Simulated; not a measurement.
# Pb2Rh2, BLYP: a self-consistent calculation at fixed positions

Program: an electronic-structure code (development build), plane waves with its own PAW datasets. The cell is disordered. It was generated, and needn't be a real material.

## Input

Lengths are in Å, energies in eV and positions fractional. Keys for the starting density, mixing and convergence are left out.

```yaml
crystal:
  lattice:
    - [4.467518, -0.045929, -0.557026]
    - [-0.428643, 4.35422, 0.258388]
    - [-0.421973, 0.546077, 5.360981]
  atoms:
    - { symbol: Pb, position: [0.805051, 0.990057, 0.964993] }
    - { symbol: Pb, position: [0.341307, 0.46207, 0.846622] }
    - { symbol: Rh, position: [0.29634, 0.185379, 0.377305] }
    - { symbol: Rh, position: [0.787462, 0.699549, 0.501487] }
kpoints:
  mp_grid: { grid: [4, 4, 4], shift: [0.0, 0.5, 0.5] }
magnetization:
  spin_polarized: false
scf:
  occupations: { method: fermi_dirac }
  lower_state_search: "off"
hamiltonian:
  pseudopotentials: { kind: paw }
  xc: blyp
basis:
  ecutwfc: 420
```

## Result

- Free energy: -36701.6105 eV per cell, -9175.4026 eV per atom (its zero depends on the PAW datasets)
- Energy extrapolated to zero smearing: -36701.5324 eV per cell
- Valence electrons: 62
- k-points at the start of the run: 32
- Spin: not polarised

Electrons near each atom are the smooth valence density's integral over a sphere (radii in Å: Pb 1.40, Rh 1.40). The spheres may overlap, only waves up to 11 Å⁻¹ are summed, and the values aren't ionic charges.

| Atom | Electrons |
|---|---|
| Pb 1 | 12.04 |
| Pb 2 | 12.08 |
| Rh 3 | 15.88 |
| Rh 4 | 15.91 |

Long-wave Fourier components of the smooth valence density, as its integral over the cell times exp(-iG·r), in electrons:

| h k l | d, Å | Re | Im |
|---|---|---|---|
| 0 0 1 | 5.237 | -7.85 | 1.50 |
| 1 0 0 | 4.395 | -2.78 | 1.20 |
| 0 1 0 | 4.306 | 1.37 | -1.32 |
| 1 0 -1 | 3.725 | 3.93 | 1.22 |
| 0 1 1 | 3.596 | -2.36 | -12.7 |
| 1 -1 0 | 3.213 | 27.3 | -0.32 |
| 0 1 -1 | 3.109 | 9.35 | 3.77 |
| 1 -1 -1 | 3.100 | 1.55 | 21.3 |
| 1 0 1 | 3.095 | -3.93 | -0.41 |
| 1 1 0 | 2.955 | -16.6 | 12.0 |
| 0 0 2 | 2.618 | 13.2 | 17.9 |
| 1 1 -1 | 2.600 | 25.9 | 2.42 |
| 1 1 1 | 2.547 | 11.7 | 18.8 |
| 1 -1 1 | 2.481 | -16.1 | 15.8 |

This state isn't known to be the ground state.
